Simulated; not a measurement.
# V2Cl2O2, a composed functional: a self-consistent calculation at fixed positions

Program: an electronic-structure code (development build), plane waves with its own PAW datasets. The cell is strained, with displaced atoms. It was generated, and needn't be a real material.

## Input

Lengths are in Å, energies in eV and positions fractional. Keys for the starting density, mixing and convergence are left out.

```yaml
crystal:
  lattice:
    - [3.675407, -0.001453, 0.058351]
    - [-0.001269, 3.197307, 0.034251]
    - [0.122104, 0.082098, 7.704879]
  atoms:
    - { symbol: V, position: [0.983485, 0.480447, 0.132342], spin: 2.0 }
    - { symbol: V, position: [0.509574, 0.007386, 0.888781], spin: -2.0 }
    - { symbol: Cl, position: [0.988963, 0.036067, 0.318415] }
    - { symbol: Cl, position: [0.492433, 0.520855, 0.676433] }
    - { symbol: O, position: [0.986316, 0.949317, 0.959683] }
    - { symbol: O, position: [0.501018, 0.498406, 0.028611] }
kpoints:
  mp_grid: { grid: [5, 6, 3], shift: [0, 0, 0] }
magnetization:
  spin_polarized: true
scf:
  occupations: { method: fermi_dirac }
hamiltonian:
  pseudopotentials: { kind: paw }
  xc:
    exchange: pbe
    correlation: pbe
    exx: { coeff: 0.3, omega: 0.179 }
basis:
  ecutwfc: 420
```

## Result

- Free energy: -9123.9295 eV per cell, -1520.6549 eV per atom (its zero depends on the PAW datasets)
- Energy extrapolated to zero smearing: -9123.9295 eV per cell
- Valence electrons: 52
- k-points at the start of the run: 46
- Spin: collinear
- Total spin moment of the cell: about 0.0 μB

Electrons near each atom are the smooth valence density's integral over a sphere (radii in Å: V 1.40, Cl 1.28, O 0.95). The spheres may overlap, only waves up to 11 Å⁻¹ are summed, and the values aren't ionic charges. The spin moments are the program's own, from other spheres that don't overlap.

| Atom | Electrons | Spin moment, μB |
|---|---|---|
| V 1 | 13.02 | 1.50 |
| V 2 | 13.19 | -1.43 |
| Cl 3 | 6.54 | 0.01 |
| Cl 4 | 6.39 | -0.01 |
| O 5 | 5.89 | 0.01 |
| O 6 | 5.90 | -0.03 |

Long-wave Fourier components of the smooth valence density, as its integral over the cell times exp(-iG·r), in electrons:

| h k l | d, Å | Re | Im |
|---|---|---|---|
| 0 0 1 | 7.701 | 22.9 | -0.72 |
| 0 0 2 | 3.850 | 4.23 | 0.30 |
| 1 0 0 | 3.674 | -0.03 | 2.09 |
| 1 0 1 | 3.358 | -0.11 | -16.1 |
| 1 0 -1 | 3.276 | -1.42 | 18.6 |
| 0 1 0 | 3.197 | -0.27 | -0.41 |
| 0 1 1 | 2.975 | -1.38 | 7.33 |
| 0 1 -1 | 2.930 | 2.64 | -6.36 |
| 1 0 2 | 2.701 | -2.59 | -6.77 |
| 1 0 -2 | 2.617 | -2.35 | 7.33 |
| 0 0 3 | 2.567 | 2.09 | 2.94 |
| 0 1 2 | 2.486 | 0.91 | 22.3 |
| 0 1 -2 | 2.434 | 1.80 | -19.3 |
| 1 -1 0 | 2.413 | -1.70 | 0.43 |

This state isn't known to be the ground state.
